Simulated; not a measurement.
# HoAs, PBE: a self-consistent calculation at fixed positions

Program: an electronic-structure code (development build), plane waves with its own PAW datasets. The cell is a known structure type with other elements put in, at an estimated volume. It was generated, and needn't be a real material.

## Input

Lengths are in Å, energies in eV and positions fractional. Keys for the starting density, mixing and convergence are left out.

```yaml
crystal:
  lattice:
    - [0.0, 2.923321, 2.923321]
    - [2.923321, 0.0, 2.923321]
    - [2.923321, 2.923321, 0.0]
  atoms:
    - { symbol: Ho, position: [0.0, 0.0, 0.0] }
    - { symbol: As, position: [0.5, 0.5, 0.5] }
kpoints:
  mp_grid: { grid: [5, 5, 5], shift: [0.0, 0.0, 0.0] }
magnetization:
  spin_polarized: false
scf:
  occupations: { method: fermi_dirac, width: 0.0215 }
  lower_state_search: "off"
hamiltonian:
  pseudopotentials: { kind: paw }
  xc: pbe
basis:
  ecutwfc: 420
```

## Result

- Free energy: -16175.2952 eV per cell, -8087.6476 eV per atom (its zero depends on the PAW datasets)
- Energy extrapolated to zero smearing: -16175.2606 eV per cell
- Valence electrons: 36
- k-points at the start of the run: 10
- Spin: not polarised

Electrons near each atom are the smooth valence density's integral over a sphere (radii in Å: Ho 1.40, As 1.40). The spheres may overlap, only waves up to 11 Å⁻¹ are summed, and the values aren't ionic charges.

| Atom | Electrons |
|---|---|
| Ho 1 | 18.93 |
| As 2 | 14.17 |

Long-wave Fourier components of the smooth valence density, as its integral over the cell times exp(-iG·r), in electrons:

| h k l | d, Å | Re | Im |
|---|---|---|---|
| 0 0 1 | 3.376 | 3.71 | 0.00 |
| 0 1 0 | 3.376 | 3.71 | 0.00 |
| 1 0 0 | 3.376 | 3.71 | 0.00 |
| 1 1 1 | 3.376 | 3.71 | 0.00 |
| 0 1 1 | 2.923 | 23.2 | 0.00 |
| 1 0 1 | 2.923 | 23.2 | 0.00 |
| 1 1 0 | 2.923 | 23.2 | 0.00 |
| 0 1 -1 | 2.067 | 17.1 | 0.00 |
| 1 0 -1 | 2.067 | 17.1 | 0.00 |
| 1 1 2 | 2.067 | 17.1 | 0.00 |
| 1 2 1 | 2.067 | 17.1 | 0.00 |
| 1 -1 0 | 2.067 | 17.1 | 0.00 |
| 2 1 1 | 2.067 | 17.1 | 0.00 |
| 0 1 2 | 1.763 | 1.79 | 0.00 |

This state isn't known to be the ground state.
